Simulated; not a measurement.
# Rh6CaAs4, a composed functional: a self-consistent calculation at fixed positions

Program: an electronic-structure code (development build), plane waves with its own PAW datasets. The cell is strained, with displaced atoms. It was generated, and needn't be a real material.

## Input

Lengths are in Å, energies in eV and positions fractional. Keys for the starting density, mixing and convergence are left out.

```yaml
crystal:
  lattice:
    - [7.363523, -0.025193, -0.026603]
    - [-3.703579, 6.314591, -0.028241]
    - [-0.013872, -0.025013, 3.861954]
  atoms:
    - { symbol: Rh, position: [0.534894, 0.46871, 0.995346] }
    - { symbol: Rh, position: [0.924009, 0.462494, 0.993162] }
    - { symbol: Rh, position: [0.539074, 0.073461, 0.003459] }
    - { symbol: Ca, position: [0.007232, 0.006658, 0.992916] }
    - { symbol: As, position: [0.81667, 0.19303, 0.512604] }
    - { symbol: As, position: [0.377583, 0.195283, 0.500164] }
    - { symbol: As, position: [0.809135, 0.621372, 0.497075] }
    - { symbol: As, position: [0.32909, 0.664397, 0.002668] }
    - { symbol: Rh, position: [0.195976, 0.794633, 0.492523] }
    - { symbol: Rh, position: [0.601028, 0.804695, 0.496815] }
    - { symbol: Rh, position: [0.199653, 0.403508, 0.507757] }
kpoints:
  mp_grid: { grid: [3, 3, 5], shift: [0.0, 0.5, 0.5] }
magnetization:
  spin_polarized: false
scf:
  occupations: { method: fermi_dirac }
  lower_state_search: "off"
hamiltonian:
  pseudopotentials: { kind: paw }
  xc: { exchange: { rpbe: 0.83, slater: 0.17 }, correlation: pbesol }
basis:
  ecutwfc: 420
```

## Result

- Free energy: -59534.3941 eV per cell, -5412.2176 eV per atom (its zero depends on the PAW datasets)
- Energy extrapolated to zero smearing: -59534.2977 eV per cell
- Valence electrons: 172
- k-points at the start of the run: 23
- Spin: not polarised

Electrons near each atom are the smooth valence density's integral over a sphere (radii in Å: Rh 1.40, Ca 1.40, As 1.40). The spheres may overlap, only waves up to 11 Å⁻¹ are summed, and the values aren't ionic charges.

| Atom | Electrons |
|---|---|
| Rh 1 | 16.33 |
| Rh 2 | 16.35 |
| Rh 3 | 16.28 |
| Ca 4 | 8.50 |
| As 5 | 14.37 |
| As 6 | 14.30 |
| As 7 | 14.32 |
| As 8 | 14.49 |
| Rh 9 | 16.38 |
| Rh 10 | 16.37 |
| Rh 11 | 16.44 |

Long-wave Fourier components of the smooth valence density, as its integral over the cell times exp(-iG·r), in electrons:

| h k l | d, Å | Re | Im |
|---|---|---|---|
| 1 -1 0 | 6.377 | -16.7 | 3.52 |
| 1 0 0 | 6.338 | -15.8 | -2.50 |
| 0 1 0 | 6.301 | -18.1 | 2.17 |
| 0 0 1 | 3.862 | -16.3 | 1.24 |
| 2 -1 0 | 3.682 | -6.56 | -0.84 |
| 1 -2 0 | 3.660 | -5.94 | 1.00 |
| 1 1 0 | 3.638 | -5.53 | 0.38 |
| 1 0 -1 | 3.317 | -9.21 | 2.69 |
| 0 1 -1 | 3.312 | -11.2 | -3.10 |
| 1 -1 1 | 3.304 | -10.5 | -3.84 |
| 1 -1 -1 | 3.303 | -8.44 | -4.44 |
| 1 0 1 | 3.279 | -10.8 | 4.95 |
| 0 1 1 | 3.273 | -6.63 | -4.91 |
| 2 -2 0 | 3.188 | -0.60 | -10.0 |

This state isn't known to be the ground state.
